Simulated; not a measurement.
# O8Cd4Os2, r2SCAN: a self-consistent calculation at fixed positions

Program: an electronic-structure code (development build), plane waves with its own PAW datasets. The cell is a known structure type with other elements put in, at an estimated volume. It was generated, and needn't be a real material.

## Input

Lengths are in Å, energies in eV and positions fractional. Keys for the starting density, mixing and convergence are left out.

```yaml
crystal:
  lattice:
    - [5.408746, 0.0, 0.0]
    - [0.0, 9.643289, 0.0]
    - [0.0, 0.0, 3.113979]
  atoms:
    - { symbol: O, position: [0.37, 0.31, 0.0] }
    - { symbol: O, position: [0.63, 0.69, 0.0] }
    - { symbol: O, position: [0.87, 0.19, 0.0] }
    - { symbol: O, position: [0.13, 0.81, 0.0] }
    - { symbol: Cd, position: [0.058, 0.32, 0.5] }
    - { symbol: Cd, position: [0.942, 0.68, 0.5] }
    - { symbol: Cd, position: [0.558, 0.18, 0.5] }
    - { symbol: Cd, position: [0.442, 0.82, 0.5] }
    - { symbol: Os, position: [0.0, 0.0, 0.0] }
    - { symbol: Os, position: [0.5, 0.5, 0.0] }
    - { symbol: O, position: [0.21, 0.05, 0.5] }
    - { symbol: O, position: [0.79, 0.95, 0.5] }
    - { symbol: O, position: [0.71, 0.45, 0.5] }
    - { symbol: O, position: [0.29, 0.55, 0.5] }
kpoints:
  mp_grid: { grid: [4, 2, 6], shift: [0.0, 0.0, 0.5] }
magnetization:
  spin_polarized: false
scf:
  occupations: { method: fermi_dirac }
  lower_state_search: "off"
hamiltonian:
  pseudopotentials: { kind: paw }
  xc: r2scan
basis:
  ecutwfc: 500
```

## Result

- Free energy: -60410.1606 eV per cell, -4315.0115 eV per atom (its zero depends on the PAW datasets)
- Energy extrapolated to zero smearing: -60409.9972 eV per cell
- Valence electrons: 160
- k-points at the start of the run: 18
- Spin: not polarised

Electrons near each atom are the smooth valence density's integral over a sphere (radii in Å: O 0.95, Cd 1.40, Os 1.40). The spheres may overlap, only waves up to 11 Å⁻¹ are summed, and the values aren't ionic charges.

| Atom | Electrons |
|---|---|
| O 1 | 5.77 |
| O 2 | 5.77 |
| O 3 | 5.77 |
| O 4 | 5.77 |
| Cd 5 | 18.79 |
| Cd 6 | 18.79 |
| Cd 7 | 18.79 |
| Cd 8 | 18.79 |
| Os 9 | 15.57 |
| Os 10 | 15.57 |
| O 11 | 5.78 |
| O 12 | 5.78 |
| O 13 | 5.78 |
| O 14 | 5.78 |

Long-wave Fourier components of the smooth valence density, as its integral over the cell times exp(-iG·r), in electrons:

| h k l | d, Å | Re | Im |
|---|---|---|---|
| 0 2 0 | 4.822 | -16.3 | 0.00 |
| 1 1 0 | 4.717 | 8.70 | 0.00 |
| 1 -1 0 | 4.717 | 8.70 | 0.00 |
| 1 2 0 | 3.599 | 15.0 | 0.00 |
| 1 -2 0 | 3.599 | -15.0 | 0.00 |
| 0 0 1 | 3.114 | -36.4 | 0.00 |
| 1 3 0 | 2.763 | 54.5 | 0.00 |
| 1 -3 0 | 2.763 | 54.5 | 0.00 |
| 2 0 0 | 2.704 | 37.5 | 0.00 |
| 0 2 1 | 2.616 | 21.6 | 0.00 |
| 0 2 -1 | 2.616 | 21.6 | 0.00 |
| 2 1 0 | 2.604 | -16.7 | 0.00 |
| 2 -1 0 | 2.604 | 16.7 | 0.00 |
| 1 1 1 | 2.599 | 35.0 | 0.00 |

This state isn't known to be the ground state.
